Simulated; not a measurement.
# BaSnAg2Se4, r2SCAN: a self-consistent calculation at fixed positions

Program: an electronic-structure code (development build), plane waves with its own PAW datasets. The cell is disordered. It was generated, and needn't be a real material.

## Input

Lengths are in Å, energies in eV and positions fractional. Keys for the starting density, mixing and convergence are left out.

```yaml
crystal:
  lattice:
    - [7.116989, -0.467521, 0.759848]
    - [-0.534042, 5.288965, 0.985195]
    - [-0.80018, 0.565322, 6.497396]
  atoms:
    - { symbol: Ba, position: [0.588884, 0.187309, 0.382087] }
    - { symbol: Sn, position: [0.905377, 0.780231, 0.214846] }
    - { symbol: Ag, position: [0.959815, 0.19368, 0.776712] }
    - { symbol: Ag, position: [0.107047, 0.295638, 0.281598] }
    - { symbol: Se, position: [0.193173, 0.764685, 0.904725] }
    - { symbol: Se, position: [0.57808, 0.928497, 0.954483] }
    - { symbol: Se, position: [0.823318, 0.700119, 0.669706] }
    - { symbol: Se, position: [0.326646, 0.524594, 0.618244] }
kpoints:
  mp_grid: { grid: [3, 4, 3], shift: [0.5, 0.5, 0.5] }
magnetization:
  spin_polarized: false
scf:
  occupations: { method: gaussian, width: 0.2205 }
  lower_state_search: "off"
hamiltonian:
  pseudopotentials: { kind: paw }
  xc: r2scan
basis:
  ecutwfc: 500
```

## Result

- Free energy: -49124.8825 eV per cell, -6140.6103 eV per atom (its zero depends on the PAW datasets)
- Energy extrapolated to zero smearing: -49124.8076 eV per cell
- Valence electrons: 126
- k-points at the start of the run: 18
- Spin: not polarised

Electrons near each atom are the smooth valence density's integral over a sphere (radii in Å: Ba 1.40, Sn 1.40, Ag 1.40, Se 1.40). The spheres may overlap, only waves up to 11 Å⁻¹ are summed, and the values aren't ionic charges.

| Atom | Electrons |
|---|---|
| Ba 1 | 7.29 |
| Sn 2 | 12.08 |
| Ag 3 | 17.85 |
| Ag 4 | 17.87 |
| Se 5 | 14.72 |
| Se 6 | 14.84 |
| Se 7 | 14.82 |
| Se 8 | 14.80 |

Long-wave Fourier components of the smooth valence density, as the integral over the cell of the density times exp(-iG·r), in electrons:

| h k l | d, Å | Re | Im |
|---|---|---|---|
| 1 0 0 | 7.098 | 26.0 | -2.19 |
| 0 0 1 | 6.314 | 4.81 | 18.2 |
| 0 1 0 | 5.143 | 1.37 | 9.16 |
| 1 0 1 | 4.762 | -2.72 | -1.84 |
| 1 0 -1 | 4.675 | 2.66 | 2.47 |
| 0 1 1 | 4.669 | 9.74 | 13.4 |
| 1 -1 0 | 4.478 | 4.30 | 27.5 |
| 1 -1 -1 | 4.125 | -10.2 | 6.92 |
| 1 1 0 | 3.909 | -12.1 | 9.02 |
| 1 1 1 | 3.709 | 5.60 | 13.4 |
| 2 0 0 | 3.549 | 4.39 | -0.77 |
| 0 1 -1 | 3.538 | 35.8 | 14.9 |
| 1 -1 1 | 3.312 | -27.4 | -4.55 |
| 0 0 2 | 3.157 | -23.2 | 5.16 |

This state isn't known to be the ground state.
